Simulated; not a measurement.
# Cs3DyF6, PBE: a self-consistent calculation at fixed positions

Program: an electronic-structure code (development build), plane waves with its own PAW datasets. The cell is a known structure type with other elements put in, then strained and with its atoms displaced. It was generated, and needn't be a real material.

## Input

Lengths are in Å, energies in eV and positions fractional. Keys for the starting density, mixing and convergence are left out.

```yaml
crystal:
  lattice:
    - [-0.059773, 4.878549, 4.904747]
    - [4.955979, -0.215508, 5.060481]
    - [4.759581, 4.837886, -0.01911]
  atoms:
    - { symbol: Cs, position: [0.483044, 0.502244, 0.503693] }
    - { symbol: Dy, position: [0.00817, 0.965896, 0.013974] }
    - { symbol: Cs, position: [0.260083, 0.237014, 0.256075] }
    - { symbol: Cs, position: [0.743653, 0.772671, 0.746915] }
    - { symbol: F, position: [0.745454, 0.245266, 0.209168] }
    - { symbol: F, position: [0.236008, 0.764031, 0.221806] }
    - { symbol: F, position: [0.203381, 0.790696, 0.79095] }
    - { symbol: F, position: [0.775311, 0.229933, 0.770769] }
    - { symbol: F, position: [0.219288, 0.204352, 0.801074] }
    - { symbol: F, position: [0.765422, 0.786867, 0.235844] }
kpoints:
  mp_grid: { grid: [3, 3, 3], shift: [0.0, 0.5, 0.0] }
magnetization:
  spin_polarized: false
scf:
  occupations: { method: fermi_dirac }
  lower_state_search: "off"
hamiltonian:
  pseudopotentials: { kind: paw }
  xc: pbe
basis:
  ecutwfc: 420
```

## Result

- Free energy: -32478.1844 eV per cell, -3247.8184 eV per atom (its zero depends on the PAW datasets)
- Energy extrapolated to zero smearing: -32477.7591 eV per cell
- Valence electrons: 89
- k-points at the start of the run: 14
- Spin: not polarised

Electrons near each atom are the smooth valence density's integral over a sphere (radii in Å: Cs 1.40, Dy 1.40, F 0.96). The spheres may overlap, only waves up to 11 Å⁻¹ are summed, and the values aren't ionic charges.

| Atom | Electrons |
|---|---|
| Cs 1 | 6.76 |
| Dy 2 | 18.16 |
| Cs 3 | 6.68 |
| Cs 4 | 6.67 |
| F 5 | 6.67 |
| F 6 | 6.71 |
| F 7 | 6.77 |
| F 8 | 6.67 |
| F 9 | 6.68 |
| F 10 | 6.71 |

Long-wave Fourier components of the smooth valence density, as its integral over the cell times exp(-iG·r), in electrons:

| h k l | d, Å | Re | Im |
|---|---|---|---|
| 0 1 0 | 5.932 | 18.4 | 3.39 |
| 1 0 0 | 5.691 | 15.1 | -1.12 |
| 0 0 1 | 5.624 | 18.2 | -1.58 |
| 1 1 1 | 5.598 | 18.5 | 0.86 |
| 1 1 0 | 4.989 | 24.6 | 3.12 |
| 1 0 1 | 4.959 | 23.7 | -0.14 |
| 0 1 1 | 4.881 | 24.7 | 2.98 |
| 0 1 -1 | 3.578 | 15.1 | 1.19 |
| 1 -1 0 | 3.571 | 14.6 | -5.27 |
| 1 2 1 | 3.536 | 15.5 | 4.69 |
| 2 1 1 | 3.458 | 14.2 | 3.22 |
| 1 0 -1 | 3.444 | 15.3 | -3.28 |
| 1 1 2 | 3.393 | 15.2 | -3.17 |
| 1 -1 1 | 3.068 | 7.15 | -4.93 |

This state isn't known to be the ground state.
